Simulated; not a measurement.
# O12Ba4Y2Ru2, r2SCAN: a self-consistent calculation at fixed positions

Program: an electronic-structure code (development build), plane waves with its own PAW datasets. The cell is a slab in vacuum. It was generated, and needn't be a real material.

## Input

Lengths are in Å, energies in eV and positions fractional. Keys for the starting density, mixing and convergence are left out.

```yaml
crystal:
  lattice:
    - [5.922828, 0.0, 0.0]
    - [2.901754, -5.171277, 0.0]
    - [0.0, 0.0, 24.72294737]
  atoms:
    - { symbol: O, position: [0.136205, 0.121761, 0.37760417] }
    - { symbol: O, position: [0.813475, 0.814054, 0.56708332] }
    - { symbol: O, position: [0.601872, 0.160769, 0.37693134] }
    - { symbol: O, position: [0.273339, 0.825704, 0.57303957] }
    - { symbol: O, position: [0.441632, 0.462041, 0.47012542] }
    - { symbol: O, position: [0.112795, 0.14115, 0.66698455] }
    - { symbol: O, position: [0.982739, 0.46749, 0.4716077] }
    - { symbol: O, position: [0.677036, 0.114651, 0.66793908] }
    - { symbol: O, position: [0.438834, 0.966558, 0.46843358] }
    - { symbol: O, position: [0.112867, 0.672645, 0.66668589] }
    - { symbol: O, position: [0.156981, 0.62088, 0.3799451] }
    - { symbol: O, position: [0.793945, 0.306167, 0.57456342] }
    - { symbol: Ba, position: [0.618247, 0.639609, 0.38090811] }
    - { symbol: Ba, position: [0.275216, 0.30923, 0.57125184] }
    - { symbol: Ba, position: [0.942736, 0.969967, 0.47771582] }
    - { symbol: Ba, position: [0.63961, 0.659821, 0.67191585] }
    - { symbol: "Y", position: [0.945384, 0.970215, 0.32808415] }
    - { symbol: "Y", position: [0.607633, 0.674613, 0.52161728] }
    - { symbol: Ru, position: [0.279878, 0.307985, 0.42384825] }
    - { symbol: Ru, position: [0.990496, 0.988084, 0.6233546] }
kpoints:
  mp_grid: { grid: [4, 4, 1], shift: [0.0, 0.5, 0.0] }
magnetization:
  spin_polarized: false
scf:
  occupations: { method: fermi_dirac }
hamiltonian:
  pseudopotentials: { kind: paw }
  xc: r2scan
basis:
  ecutwfc: 500
efield:
  axis: 3
  dipole_correction: true
```

## Result

- Free energy: -50195.2222 eV per cell, -2509.7611 eV per atom (its zero depends on the PAW datasets)
- Energy extrapolated to zero smearing: -50194.9365 eV per cell
- Valence electrons: 166
- k-points at the start of the run: 8
- Spin: not polarised

Electrons near each atom are the smooth valence density's integral over a sphere (radii in Å: O 0.95, Ba 1.40, Y 1.40, Ru 1.40). The spheres may overlap, only waves up to 11 Å⁻¹ are summed, and the values aren't ionic charges.

| Atom | Electrons |
|---|---|
| O 1 | 5.67 |
| O 2 | 5.69 |
| O 3 | 5.67 |
| O 4 | 5.74 |
| O 5 | 5.67 |
| O 6 | 5.66 |
| O 7 | 5.69 |
| O 8 | 5.55 |
| O 9 | 5.74 |
| O 10 | 5.55 |
| O 11 | 5.68 |
| O 12 | 5.64 |
| Ba 13 | 7.35 |
| Ba 14 | 7.34 |
| Ba 15 | 7.37 |
| Ba 16 | 7.28 |
| Y 17 | 9.02 |
| Y 18 | 9.39 |
| Ru 19 | 15.57 |
| Ru 20 | 15.84 |

Long-wave Fourier components of the smooth valence density, as its integral over the cell times exp(-iG·r), in electrons:

| h k l | d, Å | Re | Im |
|---|---|---|---|
| 0 0 1 | 24.723 | -127 | 8.20 |
| 0 0 2 | 12.361 | 43.2 | -5.10 |
| 0 0 3 | 8.241 | 23.2 | -7.53 |
| 0 0 4 | 6.181 | -36.7 | 16.0 |
| 0 1 0 | 5.171 | 14.2 | -1.24 |
| 1 0 0 | 5.165 | 14.1 | -5.34 |
| 1 1 0 | 5.114 | 7.99 | 5.57 |
| 0 1 1 | 5.062 | -13.8 | 7.97 |
| 0 1 -1 | 5.062 | 0.95 | -4.07 |
| 1 0 1 | 5.056 | -14.2 | 13.3 |
| 1 0 -1 | 5.056 | 1.18 | -0.46 |
| 1 1 1 | 5.008 | 4.91 | 5.06 |
| 1 1 -1 | 5.008 | -8.04 | -10.9 |
| 0 0 5 | 4.945 | 13.0 | -10.5 |

This state isn't known to be the ground state.
